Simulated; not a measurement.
# O2LiMo, r2SCAN with spin-orbit coupling: a self-consistent calculation at fixed positions

Program: an electronic-structure code (development build), plane waves with its own PAW datasets. The cell is a known structure type with other elements put in, at an estimated volume. It was generated, and needn't be a real material.

## Input

Lengths are in Å, energies in eV and positions fractional. Keys for the starting density, mixing and convergence are left out.

```yaml
crystal:
  lattice:
    - [2.966401, 0.0, 0.0]
    - [-1.4832, 2.568979, 0.0]
    - [0.0, -1.712649, 4.918816]
  atoms:
    - { symbol: O, position: [0.2416, 0.4832, 0.7248] }
    - { symbol: O, position: [0.7584, 0.5168, 0.2752] }
    - { symbol: Li, position: [0.0, 0.0, 0.0] }
    - { symbol: Mo, position: [0.5, 0.0, 0.5], spin: 2, spin_axis: [0.0, -0.32882, 0.94439] }
kpoints:
  mp_grid: { grid: [7, 7, 4], shift: [0.0, 0.0, 0.0] }
magnetization:
  noncollinear: true
  spin_orbit: true
scf:
  occupations: { method: fermi_dirac, width: 0.0315 }
hamiltonian:
  pseudopotentials: { kind: paw_fr }
  xc: r2scan
basis:
  ecutwfc: 500
```

## Result

- Free energy: -6305.7781 eV per cell, -1576.4445 eV per atom (its zero depends on the PAW datasets)
- Energy extrapolated to zero smearing: -6305.7763 eV per cell
- Valence electrons: 29
- k-points at the start of the run: 60
- Spin: spinor wavefunctions
- Total spin moment of the cell: about (0.0, -0.1, 0.4) μB

Electrons near each atom are the smooth valence density's integral over a sphere (radii in Å: O 0.95, Li 1.40, Mo 1.40). The spheres may overlap, only waves up to 11 Å⁻¹ are summed, and the values aren't ionic charges. The spin moments are the program's own, under a smooth weight round each atom that overlaps its neighbours', so an atom can show some of a neighbour's spin and they needn't add up to the total.

| Atom | Electrons | Spin moment (x, y, z), μB |
|---|---|---|
| O 1 | 5.86 | 0.00, -0.03, 0.09 |
| O 2 | 5.86 | 0.00, -0.03, 0.09 |
| Li 3 | 3.11 | 0.00, 0.00, 0.01 |
| Mo 4 | 13.40 | 0.00, -0.09, 0.27 |

Long-wave Fourier components of the smooth valence density, as its integral over the cell times exp(-iG·r), in electrons:

| h k l | d, Å | Re | Im |
|---|---|---|---|
| 0 0 1 | 4.919 | -10.2 | 0.00 |
| 1 0 0 | 2.531 | -4.26 | 0.00 |
| 1 -1 0 | 2.531 | -4.26 | 0.00 |
| 0 1 -1 | 2.531 | -4.26 | 0.00 |
| 0 0 2 | 2.459 | 0.41 | 0.00 |
| 0 1 0 | 2.426 | 0.08 | 0.00 |
| 1 0 -1 | 2.426 | 0.08 | 0.00 |
| 1 -1 1 | 2.426 | 0.08 | 0.00 |
| 1 0 1 | 2.108 | 12.7 | 0.00 |
| 1 -1 -1 | 2.108 | 12.7 | 0.00 |
| 0 1 -2 | 2.108 | 12.7 | 0.00 |
| 0 1 1 | 1.938 | -1.23 | 0.00 |
| 1 0 -2 | 1.938 | -1.23 | 0.00 |
| 1 -1 2 | 1.938 | -1.23 | 0.00 |

This state isn't known to be the ground state.
